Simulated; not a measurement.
# Te4CdAl2, r2SCAN: a self-consistent calculation at fixed positions

Program: an electronic-structure code (development build), plane waves with its own PAW datasets. The cell is strained, with displaced atoms. It was generated, and needn't be a real material.

## Input

Lengths are in Å, energies in eV and positions fractional. Keys for the starting density, mixing and convergence are left out.

```yaml
crystal:
  lattice:
    - [-0.063505, 6.056494, -0.022647]
    - [6.057495, -0.063505, -0.035124]
    - [3.032668, 3.019496, -6.217258]
  atoms:
    - { symbol: Te, position: [0.380638, 0.369393, 0.761415] }
    - { symbol: Te, position: [0.62443, 0.133904, 0.243996] }
    - { symbol: Te, position: [0.870934, 0.872133, 0.762657] }
    - { symbol: Te, position: [0.118974, 0.619593, 0.259402] }
    - { symbol: Cd, position: [0.989344, 0.99137, 0.006296] }
    - { symbol: Al, position: [0.742809, 0.220673, 0.500736] }
    - { symbol: Al, position: [0.515111, 0.492095, 0.996565] }
kpoints:
  mp_grid: { grid: [4, 4, 3], shift: [0.0, 0.0, 0.0] }
magnetization:
  spin_polarized: false
scf:
  occupations: { method: fermi_dirac }
  lower_state_search: "off"
hamiltonian:
  pseudopotentials: { kind: paw }
  xc: r2scan
basis:
  ecutwfc: 500
```

## Result

- Free energy: -37331.4003 eV per cell, -5333.0572 eV per atom (its zero depends on the PAW datasets)
- Energy extrapolated to zero smearing: -37331.4003 eV per cell
- Valence electrons: 90
- k-points at the start of the run: 26
- Spin: not polarised

Electrons near each atom are the smooth valence density's integral over a sphere (radii in Å: Te 1.40, Cd 1.40, Al 1.40). The spheres may overlap, only waves up to 11 Å⁻¹ are summed, and the values aren't ionic charges.

| Atom | Electrons |
|---|---|
| Te 1 | 14.24 |
| Te 2 | 14.31 |
| Te 3 | 14.31 |
| Te 4 | 14.19 |
| Cd 5 | 18.98 |
| Al 6 | 2.00 |
| Al 7 | 2.10 |

Long-wave Fourier components of the smooth valence density, as the integral over the cell of the density times exp(-iG·r), in electrons:

| h k l | d, Å | Re | Im |
|---|---|---|---|
| 0 0 1 | 6.188 | 19.7 | -0.71 |
| 0 1 1 | 5.465 | 15.7 | 1.90 |
| 1 0 1 | 5.456 | 14.6 | -0.93 |
| 1 0 0 | 5.423 | 15.3 | 3.82 |
| 0 1 0 | 5.415 | 15.2 | -1.72 |
| 1 -1 0 | 4.328 | 16.0 | -1.34 |
| 1 1 1 | 4.238 | 15.9 | 2.31 |
| 1 -1 -1 | 3.551 | 18.3 | -42.5 |
| 1 -1 1 | 3.542 | 18.3 | 42.2 |
| 1 1 2 | 3.519 | 13.3 | -41.8 |
| 1 1 0 | 3.475 | 15.4 | 44.2 |
| 0 1 2 | 3.428 | 13.0 | -1.45 |
| 1 0 2 | 3.421 | 15.3 | 1.17 |
| 1 0 -1 | 3.397 | 13.2 | 2.54 |

This state isn't known to be the ground state.
